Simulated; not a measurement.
# Cu2Ga2O4, PBE +U: a self-consistent calculation at fixed positions

Program: an electronic-structure code (development build), plane waves with its own PAW datasets. The cell is a crystal's, with a point defect. It was generated, and needn't be a real material.

## Input

Lengths are in Å, energies in eV and positions fractional. Keys for the starting density, mixing and convergence are left out.

```yaml
crystal:
  lattice:
    - [1.557986, 2.699732, -0.000317]
    - [-1.555228, 2.698139, -0.000521]
    - [0.000773, -0.001838, 11.825043]
  atoms:
    - { symbol: Cu, position: [0.40012, 0.267235, 0.253907] }
    - { symbol: Cu, position: [0.67178, 0.638275, 0.748623] }
    - { symbol: Ga, position: [0.327499, 0.308355, 0.091845] }
    - { symbol: O, position: [0.704648, 0.624913, 0.57731] }
    - { symbol: O, position: [0.291073, 0.376719, 0.410983] }
    - { symbol: O, position: [0.652907, 0.642274, 0.90327] }
    - { symbol: Ga, position: [0.068496, 0.927503, 0.99456] }
    - { symbol: O, position: [0.048806, 0.959267, 0.501015] }
kpoints:
  mp_grid: { grid: [7, 7, 2], shift: [0.0, 0.5, 0.5] }
magnetization:
  spin_polarized: true
scf:
  occupations: { method: gaussian, width: 0.0525 }
hamiltonian:
  pseudopotentials: { kind: paw }
  xc: pbe
  hubbard:
    projectors: all-electron-ortho-atomic
    sites:
      - { species: Cu, l: d, u_eff: 6.79 }
      - { species: O, l: p, u_eff: 0.0 }
    v: [{ species: [Cu, O], l: [d, p], v: 0.93, r_cut: 2.195 }]
basis:
  ecutwfc: 420
```

## Result

- Free energy: -23066.8966 eV per cell, -2883.3621 eV per atom (its zero depends on the PAW datasets)
- Energy extrapolated to zero smearing: -23066.8940 eV per cell
- Valence electrons: 88
- k-points at the start of the run: 49
- Spin: collinear
- Total spin moment of the cell: about -0.2 μB

Electrons near each atom are the smooth valence density's integral over a sphere (radii in Å: Cu 1.40, Ga 1.40, O 0.95). The spheres may overlap, only waves up to 11 Å⁻¹ are summed, and the values aren't ionic charges. The spin moments are the program's own, from other spheres that don't overlap.

| Atom | Electrons | Spin moment, μB |
|---|---|---|
| Cu 1 | 19.06 | 0.02 |
| Cu 2 | 18.70 | -0.03 |
| Ga 3 | 13.51 | 0.00 |
| O 4 | 5.26 | -0.56 |
| O 5 | 5.31 | 0.49 |
| O 6 | 5.68 | -0.01 |
| Ga 7 | 13.20 | 0.00 |
| O 8 | 5.08 | -0.08 |

Long-wave Fourier components of the smooth valence density, as its integral over the cell times exp(-iG·r), in electrons:

| h k l | d, Å | Re | Im |
|---|---|---|---|
| 0 0 1 | 11.825 | 11.3 | -3.44 |
| 0 0 2 | 5.912 | -5.92 | -3.76 |
| 0 0 3 | 3.942 | 3.95 | -4.29 |
| 0 0 4 | 2.956 | 28.3 | -4.21 |
| 1 1 0 | 2.699 | -10.3 | 1.65 |
| 1 0 0 | 2.698 | -14.8 | -4.84 |
| 0 1 0 | 2.696 | -10.4 | -3.26 |
| 1 1 -1 | 2.631 | -31.1 | -2.04 |
| 1 1 1 | 2.631 | 36.2 | 7.05 |
| 1 0 -1 | 2.630 | 30.6 | -11.7 |
| 1 0 1 | 2.630 | -28.7 | -0.29 |
| 0 1 -1 | 2.628 | 37.1 | 5.56 |
| 0 1 1 | 2.628 | -28.8 | -7.79 |
| 1 1 -2 | 2.455 | 15.9 | -2.23 |

This state isn't known to be the ground state.
